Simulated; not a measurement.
# SnTl2Rb6, PBE: a self-consistent calculation at fixed positions

Program: an electronic-structure code (development build), plane waves with its own PAW datasets. The cell is a known structure type with other elements put in, at an estimated volume. It was generated, and needn't be a real material.

## Input

Lengths are in Å, energies in eV and positions fractional. Keys for the starting density, mixing and convergence are left out.

```yaml
crystal:
  lattice:
    - [0.0, 5.68949, 5.68949]
    - [5.68949, 0.0, 5.68949]
    - [5.68949, 5.68949, 0.0]
  atoms:
    - { symbol: Sn, position: [0.0, 0.0, 0.0] }
    - { symbol: Tl, position: [0.25, 0.25, 0.25] }
    - { symbol: Tl, position: [0.75, 0.75, 0.75] }
    - { symbol: Rb, position: [0.76, 0.24, 0.24] }
    - { symbol: Rb, position: [0.24, 0.76, 0.24] }
    - { symbol: Rb, position: [0.24, 0.76, 0.76] }
    - { symbol: Rb, position: [0.76, 0.24, 0.76] }
    - { symbol: Rb, position: [0.24, 0.24, 0.76] }
    - { symbol: Rb, position: [0.76, 0.76, 0.24] }
kpoints:
  mp_grid: { grid: [3, 3, 3], shift: [0.0, 0.0, 0.0] }
magnetization:
  spin_polarized: false
scf:
  occupations: { method: gaussian, width: 0.0203 }
  lower_state_search: "off"
hamiltonian:
  pseudopotentials: { kind: paw }
  xc: pbe
basis:
  ecutwfc: 420
```

## Result

- Free energy: -48508.5108 eV per cell, -5389.8345 eV per atom (its zero depends on the PAW datasets)
- Energy extrapolated to zero smearing: -48508.5086 eV per cell
- Valence electrons: 94
- k-points at the start of the run: 4
- Spin: not polarised

Electrons near each atom are the smooth valence density's integral over a sphere (radii in Å: Sn 1.40, Tl 1.40, Rb 1.40). The spheres may overlap, only waves up to 11 Å⁻¹ are summed, and the values aren't ionic charges.

| Atom | Electrons |
|---|---|
| Sn 1 | 12.75 |
| Tl 2 | 11.22 |
| Tl 3 | 11.22 |
| Rb 4 | 7.56 |
| Rb 5 | 7.56 |
| Rb 6 | 7.56 |
| Rb 7 | 7.56 |
| Rb 8 | 7.56 |
| Rb 9 | 7.56 |

Long-wave Fourier components of the smooth valence density, as its integral over the cell times exp(-iG·r), in electrons:

| h k l | d, Å | Re | Im |
|---|---|---|---|
| 0 0 1 | 6.570 | 15.3 | 0.00 |
| 0 1 0 | 6.570 | 15.3 | 0.00 |
| 1 0 0 | 6.570 | 15.3 | 0.00 |
| 1 1 1 | 6.570 | 15.3 | 0.00 |
| 0 1 1 | 5.689 | 4.41 | 0.00 |
| 1 0 1 | 5.689 | 4.41 | 0.00 |
| 1 1 0 | 5.689 | 4.41 | 0.00 |
| 0 1 -1 | 4.023 | 17.1 | 0.00 |
| 1 0 -1 | 4.023 | 17.1 | 0.00 |
| 1 1 2 | 4.023 | 17.1 | 0.00 |
| 1 2 1 | 4.023 | 17.1 | 0.00 |
| 1 -1 0 | 4.023 | 17.1 | 0.00 |
| 2 1 1 | 4.023 | 17.1 | 0.00 |
| 0 1 2 | 3.431 | 8.58 | 0.00 |

This state isn't known to be the ground state.
